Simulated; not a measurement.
# Ag2Cd4Au2, PBE: a self-consistent calculation at fixed positions

Program: an electronic-structure code (development build), plane waves with its own PAW datasets. The cell is a crystal's, with a point defect. It was generated, and needn't be a real material.

## Input

Lengths are in Å, energies in eV and positions fractional. Keys for the starting density, mixing and convergence are left out.

```yaml
crystal:
  lattice:
    - [-3.305428, 0.000428, 3.307321]
    - [3.305544, -0.000603, 3.307437]
    - [-0.001031, 6.612392, -0.000175]
  atoms:
    - { symbol: Ag, position: [0.996019, 0.016438, 0.003439] }
    - { symbol: Ag, position: [0.497247, 0.504685, 0.492408] }
    - { symbol: Cd, position: [0.003113, 0.507288, 0.255703] }
    - { symbol: Cd, position: [0.51262, 0.992391, 0.762949] }
    - { symbol: Cd, position: [0.993769, 0.491574, 0.742492] }
    - { symbol: Au, position: [0.481952, 0.016098, 0.243052] }
    - { symbol: Au, position: [0.980582, 0.999701, 0.501912] }
    - { symbol: Cd, position: [0.488293, 0.47458, 0.004448] }
kpoints:
  mp_grid: { grid: [4, 4, 3], shift: [0.0, 0.0, 0.5] }
magnetization:
  spin_polarized: false
scf:
  occupations: { method: fermi_dirac }
  lower_state_search: "off"
hamiltonian:
  pseudopotentials: { kind: paw }
  xc: pbe
basis:
  ecutwfc: 420
```

## Result

- Free energy: -74497.7116 eV per cell, -9312.2140 eV per atom (its zero depends on the PAW datasets)
- Energy extrapolated to zero smearing: -74497.6488 eV per cell
- Valence electrons: 156
- k-points at the start of the run: 26
- Spin: not polarised

Electrons near each atom are the smooth valence density's integral over a sphere (radii in Å: Ag 1.40, Cd 1.40, Au 1.40). The spheres may overlap, only waves up to 11 Å⁻¹ are summed, and the values aren't ionic charges.

| Atom | Electrons |
|---|---|
| Ag 1 | 18.13 |
| Ag 2 | 18.11 |
| Cd 3 | 18.83 |
| Cd 4 | 18.82 |
| Cd 5 | 18.84 |
| Au 6 | 17.88 |
| Au 7 | 17.86 |
| Cd 8 | 18.90 |

Long-wave Fourier components of the smooth valence density, as the integral over the cell of the density times exp(-iG·r), in electrons:

| h k l | d, Å | Re | Im |
|---|---|---|---|
| 0 0 1 | 6.612 | 1.83 | -0.44 |
| 0 1 0 | 4.676 | -2.48 | -4.68 |
| 1 0 0 | 4.676 | 0.07 | 0.68 |
| 0 1 -1 | 3.818 | 3.77 | -6.84 |
| 1 0 1 | 3.818 | -6.95 | -2.67 |
| 1 0 -1 | 3.817 | 0.56 | -1.73 |
| 0 1 1 | 3.817 | 2.36 | -1.95 |
| 1 1 0 | 3.307 | -2.05 | 3.58 |
| 0 0 2 | 3.306 | -1.38 | 0.47 |
| 1 -1 0 | 3.305 | -1.48 | 1.58 |
| 1 1 -1 | 2.958 | -0.64 | 3.61 |
| 1 1 1 | 2.958 | 2.52 | -1.87 |
| 1 -1 1 | 2.957 | -3.46 | -4.42 |
| 1 -1 -1 | 2.956 | 5.90 | 1.46 |

This state isn't known to be the ground state.
